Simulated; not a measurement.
# Sn2Ni2Cu4, PBE0: a self-consistent calculation at fixed positions

Program: an electronic-structure code (development build), plane waves with its own PAW datasets. The cell is strained, with displaced atoms. It was generated, and needn't be a real material.

## Input

Lengths are in Å, energies in eV and positions fractional. Keys for the starting density, mixing and convergence are left out.

```yaml
crystal:
  lattice:
    - [-2.933027, 5.681962, 3.102802]
    - [2.939209, 0.101947, 2.90509]
    - [2.912004, 2.765893, 0.129152]
  atoms:
    - { symbol: Sn, position: [0.02618, 0.036956, 0.987202] }
    - { symbol: Sn, position: [0.504881, 0.51073, 0.990242] }
    - { symbol: Ni, position: [0.23367, 0.76294, 0.469517] }
    - { symbol: Ni, position: [0.743614, 0.266017, 0.470035] }
    - { symbol: Cu, position: [0.120294, 0.396763, 0.232431] }
    - { symbol: Cu, position: [0.623748, 0.911397, 0.23359] }
    - { symbol: Cu, position: [0.382492, 0.132631, 0.747358] }
    - { symbol: Cu, position: [0.901285, 0.594096, 0.755274] }
kpoints:
  mp_grid: { grid: [2, 3, 4], shift: [0, 0, 0] }
magnetization:
  spin_polarized: false
scf:
  occupations: { method: fermi_dirac }
hamiltonian:
  pseudopotentials: { kind: paw }
  xc: pbe0
basis:
  ecutwfc: 420
```

## Result

The hybrid ran on the mesh above. Its free energy and density were then corrected to a 3×5×6 mesh, by adding the change that a PBE run showed between the two meshes.

- Free energy: -50225.2644 eV per cell, -6278.1581 eV per atom (its zero depends on the PAW datasets)
- Valence electrons: 140
- k-points at the start of the run: 14
- Spin: not polarised

Electrons near each atom are the smooth valence density's integral over a sphere (radii in Å: Sn 1.40, Ni 1.38, Cu 1.40). The spheres may overlap, only waves up to 11 Å⁻¹ are summed, and the values aren't ionic charges.

| Atom | Electrons |
|---|---|
| Sn 1 | 12.96 |
| Sn 2 | 12.80 |
| Ni 3 | 18.22 |
| Ni 4 | 18.03 |
| Cu 5 | 19.33 |
| Cu 6 | 19.16 |
| Cu 7 | 19.30 |
| Cu 8 | 19.34 |

Long-wave Fourier components of the smooth valence density, as the integral over the cell of the density times exp(-iG·r), in electrons:

| h k l | d, Å | Re | Im |
|---|---|---|---|
| 1 0 0 | 6.783 | 2.50 | -2.93 |
| 0 1 1 | 3.533 | 1.31 | -4.32 |
| 0 1 0 | 3.404 | -2.13 | -5.44 |
| 1 1 1 | 3.395 | -10.5 | -8.14 |
| 2 0 0 | 3.392 | -3.53 | -8.49 |
| 1 0 1 | 3.289 | 1.41 | 0.08 |
| 1 -1 0 | 3.232 | -22.1 | -3.37 |
| 0 0 1 | 3.192 | -7.19 | -3.98 |
| 1 -1 -1 | 2.924 | -13.8 | 1.09 |
| 1 1 0 | 2.883 | -14.9 | 1.28 |
| 2 0 1 | 2.771 | -15.2 | 8.86 |
| 2 1 1 | 2.703 | -4.55 | -2.31 |
| 1 0 -1 | 2.606 | -1.77 | -1.44 |
| 2 -1 0 | 2.594 | -6.47 | -4.49 |

This state isn't known to be the ground state. Spin polarisation was switched off, and a magnetic state may lie much lower.
